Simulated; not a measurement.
# Y2H2Cl2, a composed functional: a self-consistent calculation at fixed positions

Program: an electronic-structure code (development build), plane waves with its own PAW datasets. The cell is a known structure type with other elements put in, then strained and with its atoms displaced. It was generated, and needn't be a real material.

## Input

Lengths are in Å, energies in eV and positions fractional. Keys for the starting density, mixing and convergence are left out.

```yaml
crystal:
  lattice:
    - [4.074376, 0.002415, -0.00151]
    - [0.002415, 4.076418, 0.001367]
    - [-0.002564, 0.002321, 6.96853]
  atoms:
    - { symbol: "Y", position: [0.004974, 0.511671, 0.20587] }
    - { symbol: "Y", position: [0.512037, 0.981711, 0.797519] }
    - { symbol: H, position: [0.996386, 0.998766, 0.996296] }
    - { symbol: H, position: [0.472499, 0.518933, 0.999503] }
    - { symbol: Cl, position: [0.99216, 0.520472, 0.661335] }
    - { symbol: Cl, position: [0.485999, 0.000505, 0.329846] }
kpoints:
  mp_grid: { grid: [5, 5, 3], shift: [0.0, 0.5, 0.5] }
magnetization:
  spin_polarized: false
scf:
  occupations: { method: gaussian, width: 0.1956 }
  lower_state_search: "off"
hamiltonian:
  pseudopotentials: { kind: paw }
  xc: { exchange: r2scan, correlation: pbesol }
basis:
  ecutwfc: 500
```

## Result

- Free energy: -9945.7174 eV per cell, -1657.6196 eV per atom (its zero depends on the PAW datasets)
- Energy extrapolated to zero smearing: -9945.6523 eV per cell
- Valence electrons: 38
- k-points at the start of the run: 38
- Spin: not polarised

Electrons near each atom are the smooth valence density's integral over a sphere (radii in Å: Y 1.40, H 0.66, Cl 1.28). The spheres may overlap, only waves up to 11 Å⁻¹ are summed, and the values aren't ionic charges.

| Atom | Electrons |
|---|---|
| Y 1 | 8.73 |
| Y 2 | 8.73 |
| H 3 | 0.64 |
| H 4 | 0.64 |
| Cl 5 | 6.27 |
| Cl 6 | 6.27 |

Long-wave Fourier components of the smooth valence density, as its integral over the cell times exp(-iG·r), in electrons:

| h k l | d, Å | Re | Im |
|---|---|---|---|
| 0 0 1 | 6.968 | 1.05 | -0.20 |
| 0 1 0 | 4.076 | 0.00 | 2.08 |
| 1 0 0 | 4.074 | 0.06 | -0.02 |
| 0 1 1 | 3.520 | -0.43 | 4.53 |
| 1 0 -1 | 3.518 | 0.85 | 4.38 |
| 0 1 -1 | 3.518 | 1.04 | -4.19 |
| 1 0 1 | 3.516 | -1.48 | -4.31 |
| 0 0 2 | 3.484 | -12.5 | 0.06 |
| 1 1 0 | 2.883 | -15.0 | 0.38 |
| 1 -1 0 | 2.880 | -14.9 | 0.10 |
| 1 1 -1 | 2.664 | 1.58 | 0.03 |
| 1 1 1 | 2.664 | 2.02 | 0.24 |
| 1 -1 -1 | 2.663 | 2.55 | 0.58 |
| 1 -1 1 | 2.661 | 0.95 | 1.06 |

This state isn't known to be the ground state.
